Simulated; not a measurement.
# TaF3, r2SCAN: a self-consistent calculation at fixed positions

Program: an electronic-structure code (development build), plane waves with its own PAW datasets. The cell is disordered. It was generated, and needn't be a real material.

## Input

Lengths are in Å, energies in eV and positions fractional. Keys for the starting density, mixing and convergence are left out.

```yaml
crystal:
  lattice:
    - [4.639577, 0.3267, -0.041217]
    - [0.062564, 3.528839, -0.248509]
    - [0.141624, -0.428918, 3.908876]
  atoms:
    - { symbol: Ta, position: [0.463824, 0.796892, 0.585342] }
    - { symbol: F, position: [0.192173, 0.399998, 0.044395] }
    - { symbol: F, position: [0.916674, 0.289911, 0.696088] }
    - { symbol: F, position: [0.733538, 0.177371, 0.139402] }
kpoints:
  mp_grid: { grid: [4, 5, 5], shift: [0.0, 0.5, 0.5] }
magnetization:
  spin_polarized: false
scf:
  occupations: { method: fermi_dirac }
  lower_state_search: "off"
hamiltonian:
  pseudopotentials: { kind: paw }
  xc: r2scan
basis:
  ecutwfc: 500
```

## Result

- Free energy: -12366.2272 eV per cell, -3091.5568 eV per atom (its zero depends on the PAW datasets)
- Energy extrapolated to zero smearing: -12366.1577 eV per cell
- Valence electrons: 34
- k-points at the start of the run: 51
- Spin: not polarised

Electrons near each atom are the smooth valence density's integral over a sphere (radii in Å: Ta 1.40, F 0.96). The spheres may overlap, only waves up to 11 Å⁻¹ are summed, and the values aren't ionic charges.

| Atom | Electrons |
|---|---|
| Ta 1 | 10.23 |
| F 2 | 6.59 |
| F 3 | 6.61 |
| F 4 | 6.59 |

Long-wave Fourier components of the smooth valence density, as its integral over the cell times exp(-iG·r), in electrons:

| h k l | d, Å | Re | Im |
|---|---|---|---|
| 1 0 0 | 4.630 | -1.71 | 1.59 |
| 0 0 1 | 3.870 | 0.84 | 3.39 |
| 0 1 0 | 3.466 | -1.52 | -7.51 |
| 1 0 1 | 3.023 | 6.22 | 0.03 |
| 1 0 -1 | 2.918 | 4.23 | -2.32 |
| 1 1 0 | 2.908 | 1.10 | -5.34 |
| 0 1 -1 | 2.850 | -1.08 | -8.10 |
| 1 -1 0 | 2.659 | -9.74 | 15.1 |
| 1 1 -1 | 2.483 | -11.0 | 11.0 |
| 0 1 1 | 2.378 | -5.14 | -8.58 |
| 1 -1 1 | 2.374 | -1.22 | -0.57 |
| 2 0 0 | 2.315 | -1.22 | 2.16 |
| 1 1 1 | 2.193 | 7.25 | 7.95 |
| 1 -1 -1 | 2.045 | 3.34 | 1.85 |

This state isn't known to be the ground state.
